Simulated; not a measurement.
# Mg4Pb4Ba2, PBE: a self-consistent calculation at fixed positions

Program: an electronic-structure code (development build), plane waves with its own PAW datasets. The cell is a crystal's, with a point defect. It was generated, and needn't be a real material.

## Input

Lengths are in Å, energies in eV and positions fractional. Keys for the starting density, mixing and convergence are left out.

```yaml
crystal:
  lattice:
    - [4.991338, -0.047278, -0.050659]
    - [-0.047278, 5.140573, -0.014118]
    - [-0.122696, -0.034194, 12.415093]
  atoms:
    - { symbol: Mg, position: [0.972821, 0.480564, 0.854212] }
    - { symbol: Pb, position: [0.501947, 0.974735, 0.137226] }
    - { symbol: Mg, position: [0.975138, 0.934267, 0.00287] }
    - { symbol: Mg, position: [0.501985, 0.45574, 0.984461] }
    - { symbol: Pb, position: [0.017247, 0.482879, 0.608513] }
    - { symbol: Mg, position: [0.50645, 0.009392, 0.368389] }
    - { symbol: Ba, position: [0.01637, 0.506032, 0.258387] }
    - { symbol: Ba, position: [0.554713, 0.057117, 0.756302] }
    - { symbol: Pb, position: [0.978967, 0.037777, 0.486332] }
    - { symbol: Pb, position: [0.522945, 0.516067, 0.508162] }
kpoints:
  mp_grid: { grid: [4, 4, 2], shift: [0.0, 0.5, 0.5] }
magnetization:
  spin_polarized: false
scf:
  occupations: { method: fermi_dirac }
  lower_state_search: "off"
hamiltonian:
  pseudopotentials: { kind: paw }
  xc: pbe
basis:
  ecutwfc: 420
```

## Result

- Free energy: -67220.7665 eV per cell, -6722.0767 eV per atom (its zero depends on the PAW datasets)
- Energy extrapolated to zero smearing: -67220.7138 eV per cell
- Valence electrons: 116
- k-points at the start of the run: 16
- Spin: not polarised

Electrons near each atom are the smooth valence density's integral over a sphere (radii in Å: Mg 1.40, Pb 1.40, Ba 1.40). The spheres may overlap, only waves up to 11 Å⁻¹ are summed, and the values aren't ionic charges.

| Atom | Electrons |
|---|---|
| Mg 1 | 8.91 |
| Pb 2 | 12.13 |
| Mg 3 | 8.82 |
| Mg 4 | 8.82 |
| Pb 5 | 12.25 |
| Mg 6 | 8.96 |
| Ba 7 | 7.34 |
| Ba 8 | 7.36 |
| Pb 9 | 12.19 |
| Pb 10 | 12.18 |

Long-wave Fourier components of the smooth valence density, as its integral over the cell times exp(-iG·r), in electrons:

| h k l | d, Å | Re | Im |
|---|---|---|---|
| 0 0 1 | 12.413 | -9.80 | -0.88 |
| 0 0 2 | 6.207 | 24.0 | -2.11 |
| 0 1 0 | 5.140 | -0.97 | -3.44 |
| 1 0 0 | 4.990 | -0.01 | 6.70 |
| 0 1 -1 | 4.759 | -0.14 | 22.1 |
| 0 1 1 | 4.739 | 9.58 | -14.0 |
| 1 0 -1 | 4.662 | -2.28 | -13.1 |
| 1 0 1 | 4.598 | -7.50 | 13.5 |
| 0 0 3 | 4.138 | -8.33 | 2.62 |
| 0 1 -2 | 3.970 | -5.28 | 0.49 |
| 0 1 2 | 3.947 | 0.88 | 2.00 |
| 1 0 -2 | 3.928 | 4.40 | 1.39 |
| 1 0 2 | 3.851 | -0.91 | 2.83 |
| 1 -1 0 | 3.614 | -9.80 | 1.85 |

This state isn't known to be the ground state.
